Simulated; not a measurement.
# PtI4, r2SCAN: a self-consistent calculation at fixed positions

Program: an electronic-structure code (development build), plane waves with its own PAW datasets. The cell is a known structure type with other elements put in, at an estimated volume, with no exact symmetry. It was generated, and needn't be a real material.

## Input

Lengths are in Å, energies in eV and positions fractional. Keys for the starting density, mixing and convergence are left out.

```yaml
crystal:
  lattice:
    - [6.00267756, 0.04841957, 0.33610964]
    - [0.04841957, 6.04501654, 0.11787071]
    - [0.33610964, 0.11787071, 6.15617081]
  atoms:
    - { symbol: Pt, position: [0.002053, 0.004081, 0.995682] }
    - { symbol: I, position: [0.244943, 0.237863, 0.272423] }
    - { symbol: I, position: [0.761007, 0.719209, 0.253726] }
    - { symbol: I, position: [0.2668, 0.763901, 0.724771] }
    - { symbol: I, position: [0.765117, 0.239713, 0.755725] }
kpoints:
  mp_grid: { grid: [3, 3, 3], shift: [0.5, 0.0, 0.0] }
magnetization:
  spin_polarized: false
scf:
  occupations: { method: cold, width: 0.0257 }
  lower_state_search: "off"
hamiltonian:
  pseudopotentials: { kind: paw }
  xc: r2scan
basis:
  ecutwfc: 500
```

## Result

- Free energy: -42647.6636 eV per cell, -8529.5327 eV per atom (its zero depends on the PAW datasets)
- Energy extrapolated to zero smearing: -42647.6631 eV per cell
- Valence electrons: 86
- k-points at the start of the run: 14
- Spin: not polarised

Electrons near each atom are the smooth valence density's integral over a sphere (radii in Å: Pt 1.40, I 1.40). The spheres may overlap, only waves up to 11 Å⁻¹ are summed, and the values aren't ionic charges.

| Atom | Electrons |
|---|---|
| Pt 1 | 16.82 |
| I 2 | 14.96 |
| I 3 | 14.97 |
| I 4 | 14.98 |
| I 5 | 15.01 |

Long-wave Fourier components of the smooth valence density, as its integral over the cell times exp(-iG·r), in electrons:

| h k l | d, Å | Re | Im |
|---|---|---|---|
| 0 0 1 | 6.125 | 11.5 | 0.35 |
| 0 1 0 | 6.041 | 16.2 | -0.65 |
| 1 0 0 | 5.975 | 16.9 | -0.24 |
| 1 0 1 | 4.533 | 14.1 | 2.87 |
| 0 1 1 | 4.384 | 13.6 | 2.50 |
| 1 1 0 | 4.276 | 13.5 | -6.30 |
| 0 1 -1 | 4.223 | 13.2 | -5.10 |
| 1 -1 0 | 4.221 | 13.3 | -1.40 |
| 1 0 -1 | 4.060 | 13.5 | 4.67 |
| 1 1 1 | 3.693 | 13.1 | 46.7 |
| 1 -1 1 | 3.562 | 6.41 | -44.4 |
| 1 -1 -1 | 3.395 | 16.9 | 43.5 |
| 1 1 -1 | 3.345 | 12.5 | -43.5 |
| 0 0 2 | 3.062 | -29.0 | 1.51 |

This state isn't known to be the ground state.
